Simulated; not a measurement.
# Sr2Co3O4Br2, r2SCAN: a self-consistent calculation at fixed positions

Program: an electronic-structure code (development build), plane waves with its own PAW datasets. The cell is a known structure type with other elements put in, at an estimated volume. It was generated, and needn't be a real material.

## Input

Lengths are in Å, energies in eV and positions fractional. Keys for the starting density, mixing and convergence are left out.

```yaml
crystal:
  lattice:
    - [0.0, 5.41121177, 0.0]
    - [5.41121177, 0.0, 0.0]
    - [2.70560588, 2.70560588, -6.55871649]
  atoms:
    - { symbol: Sr, position: [0.369, 0.369, 0.262] }
    - { symbol: Sr, position: [0.631, 0.631, 0.738] }
    - { symbol: Co, position: [0.5, 0.0, 0.0] }
    - { symbol: Co, position: [0.0, 0.5, 0.0] }
    - { symbol: Co, position: [0.0, 0.0, 0.0] }
    - { symbol: O, position: [0.25, 0.25, 0.0] }
    - { symbol: O, position: [0.25, 0.75, 0.0] }
    - { symbol: O, position: [0.75, 0.75, 0.0] }
    - { symbol: O, position: [0.75, 0.25, 0.0] }
    - { symbol: Br, position: [0.75, 0.25, 0.5] }
    - { symbol: Br, position: [0.25, 0.75, 0.5] }
kpoints:
  mp_grid: { grid: [4, 4, 3], shift: [0.0, 0.0, 0.5] }
magnetization:
  spin_polarized: false
scf:
  occupations: { method: fermi_dirac, width: 0.0375 }
  lower_state_search: "off"
hamiltonian:
  pseudopotentials: { kind: paw }
  xc: r2scan
basis:
  ecutwfc: 500
```

## Result

- Free energy: -30371.5229 eV per cell, -2761.0475 eV per atom (its zero depends on the PAW datasets)
- Energy extrapolated to zero smearing: -30371.5000 eV per cell
- Valence electrons: 109
- k-points at the start of the run: 17
- Spin: not polarised

Electrons near each atom are the smooth valence density's integral over a sphere (radii in Å: Sr 1.40, Co 1.39, O 0.95, Br 1.40). The spheres may overlap, only waves up to 11 Å⁻¹ are summed, and the values aren't ionic charges.

| Atom | Electrons |
|---|---|
| Sr 1 | 8.07 |
| Sr 2 | 8.07 |
| Co 3 | 17.28 |
| Co 4 | 17.28 |
| Co 5 | 17.31 |
| O 6 | 5.74 |
| O 7 | 5.74 |
| O 8 | 5.74 |
| O 9 | 5.74 |
| Br 10 | 6.16 |
| Br 11 | 6.16 |

Long-wave Fourier components of the smooth valence density, as its integral over the cell times exp(-iG·r), in electrons:

| h k l | d, Å | Re | Im |
|---|---|---|---|
| 0 0 1 | 6.559 | 57.0 | 0.00 |
| 0 1 1 | 5.002 | 5.29 | 0.00 |
| 1 0 1 | 5.002 | 5.29 | 0.00 |
| 0 1 0 | 5.002 | 5.29 | 0.00 |
| 1 0 0 | 5.002 | 5.29 | 0.00 |
| 1 1 1 | 3.826 | -10.4 | 0.00 |
| 1 -1 0 | 3.826 | -10.4 | 0.00 |
| 0 1 2 | 3.401 | 21.5 | 0.00 |
| 0 1 -1 | 3.401 | 21.5 | 0.00 |
| 1 0 2 | 3.401 | 21.5 | 0.00 |
| 1 0 -1 | 3.401 | 21.5 | 0.00 |
| 1 1 0 | 3.305 | -6.97 | 0.00 |
| 1 1 2 | 3.305 | -6.97 | 0.00 |
| 1 -1 1 | 3.305 | -6.97 | 0.00 |

This state isn't known to be the ground state.
